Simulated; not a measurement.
# Zn2AuCu, PBE: a self-consistent calculation at fixed positions

Program: an electronic-structure code (development build), plane waves with its own PAW datasets. The cell is strained, with displaced atoms. It was generated, and needn't be a real material.

## Input

Lengths are in Å, energies in eV and positions fractional. Keys for the starting density, mixing and convergence are left out.

```yaml
crystal:
  lattice:
    - [-0.006636, 2.932036, 2.898509]
    - [2.936507, -0.048152, 2.940025]
    - [2.968222, 3.005267, -0.079867]
  atoms:
    - { symbol: Zn, position: [0.28658, 0.181034, 0.247382] }
    - { symbol: Zn, position: [0.659176, 0.808659, 0.72458] }
    - { symbol: Au, position: [0.982501, 0.972197, 0.990952] }
    - { symbol: Cu, position: [0.495304, 0.485422, 0.529537] }
kpoints:
  mp_grid: { grid: [5, 5, 5], shift: [0.0, 0.5, 0.5] }
magnetization:
  spin_polarized: false
scf:
  occupations: { method: fermi_dirac }
  lower_state_search: "off"
hamiltonian:
  pseudopotentials: { kind: paw }
  xc: pbe
basis:
  ecutwfc: 420
```

## Result

- Free energy: -26411.9239 eV per cell, -6602.9810 eV per atom (its zero depends on the PAW datasets)
- Energy extrapolated to zero smearing: -26411.9098 eV per cell
- Valence electrons: 62
- k-points at the start of the run: 63
- Spin: not polarised

Electrons near each atom are the smooth valence density's integral over a sphere (radii in Å: Zn 1.40, Au 1.40, Cu 1.40). The spheres may overlap, only waves up to 11 Å⁻¹ are summed, and the values aren't ionic charges.

| Atom | Electrons |
|---|---|
| Zn 1 | 11.81 |
| Zn 2 | 11.89 |
| Au 3 | 18.25 |
| Cu 4 | 18.80 |

Long-wave Fourier components of the smooth valence density, as its integral over the cell times exp(-iG·r), in electrons:

| h k l | d, Å | Re | Im |
|---|---|---|---|
| 0 0 1 | 3.499 | -3.37 | 3.51 |
| 0 1 0 | 3.450 | 4.57 | 1.09 |
| 1 0 0 | 3.387 | -9.42 | -0.23 |
| 1 1 1 | 3.376 | -1.93 | 5.68 |
| 1 0 1 | 2.991 | 11.4 | -4.19 |
| 1 1 0 | 2.957 | 9.08 | 1.62 |
| 0 1 1 | 2.955 | 9.93 | -0.62 |
| 0 1 -1 | 2.147 | 31.2 | 3.53 |
| 1 1 2 | 2.111 | 30.7 | 4.88 |
| 1 0 -1 | 2.104 | 31.6 | 3.96 |
| 1 -1 0 | 2.094 | 28.3 | 0.04 |
| 1 2 1 | 2.077 | 29.9 | 7.92 |
| 2 1 1 | 2.061 | 28.6 | 7.93 |
| 1 0 2 | 1.827 | 1.61 | 6.94 |

This state isn't known to be the ground state.
